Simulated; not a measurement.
# Cu2SnZnS4, Hartree-Fock: a self-consistent calculation at fixed positions

Program: an electronic-structure code (development build), plane waves with its own PAW datasets. The cell is a crystal's, with a point defect. It was generated, and needn't be a real material.

## Input

Lengths are in Å, energies in eV and positions fractional. Keys for the starting density, mixing and convergence are left out.

```yaml
crystal:
  lattice:
    - [-0.045753, 5.505641, 0.056898]
    - [5.468505, -0.045753, -0.005367]
    - [2.716733, 2.673144, -5.591519]
  atoms:
    - { symbol: Cu, position: [0.985856, 0.006575, 0.016254] }
    - { symbol: Sn, position: [0.754689, 0.186868, 0.528859] }
    - { symbol: Zn, position: [0.286552, 0.758949, 0.435006] }
    - { symbol: Cu, position: [0.461841, 0.461497, 0.980626] }
    - { symbol: S, position: [0.343864, 0.95427, 0.714926] }
    - { symbol: S, position: [0.093291, 0.100957, 0.2606] }
    - { symbol: S, position: [0.921643, 0.404703, 0.728876] }
    - { symbol: S, position: [0.533197, 0.625428, 0.23212] }
kpoints:
  mp_grid: { grid: [2, 3, 2], shift: [0, 0, 0] }
magnetization:
  spin_polarized: false
scf:
  occupations: { method: cold, width: 0.2001 }
hamiltonian:
  pseudopotentials: { kind: paw }
  xc: hf
basis:
  ecutwfc: 420
```

## Result

The hybrid ran on the mesh above. Its free energy and density were then corrected to a 4×4×3 mesh, by adding the change that a PBE run showed between the two meshes.

- Free energy: -25970.3066 eV per cell, -3246.2883 eV per atom (its zero depends on the PAW datasets)
- Valence electrons: 88
- k-points at the start of the run: 8
- Spin: not polarised

Electrons near each atom are the smooth valence density's integral over a sphere (radii in Å: Cu 1.40, Sn 1.40, Zn 1.40, S 1.32). The spheres may overlap, only waves up to 11 Å⁻¹ are summed, and the values aren't ionic charges.

| Atom | Electrons |
|---|---|
| Cu 1 | 18.63 |
| Sn 2 | 12.29 |
| Zn 3 | 11.82 |
| Cu 4 | 18.38 |
| S 5 | 5.57 |
| S 6 | 5.69 |
| S 7 | 5.42 |
| S 8 | 5.70 |

Long-wave Fourier components of the smooth valence density, as its integral over the cell times exp(-iG·r), in electrons:

| h k l | d, Å | Re | Im |
|---|---|---|---|
| 0 0 1 | 5.616 | 12.3 | -2.02 |
| 1 0 0 | 4.983 | -0.93 | -4.82 |
| 0 1 1 | 4.920 | 3.02 | -6.75 |
| 0 1 0 | 4.913 | 6.18 | -5.26 |
| 1 0 1 | 4.903 | -3.70 | -3.73 |
| 1 -1 0 | 3.912 | 14.5 | 8.05 |
| 1 1 1 | 3.847 | 11.5 | 0.25 |
| 1 -1 -1 | 3.234 | 42.9 | 6.31 |
| 1 1 0 | 3.194 | 45.0 | -2.54 |
| 1 -1 1 | 3.187 | 49.8 | -10.6 |
| 1 1 2 | 3.155 | 39.4 | 22.8 |
| 1 0 -1 | 3.126 | 5.79 | -0.83 |
| 0 1 2 | 3.092 | -4.26 | -11.9 |
| 0 1 -1 | 3.087 | -10.1 | -1.33 |

This state isn't known to be the ground state.
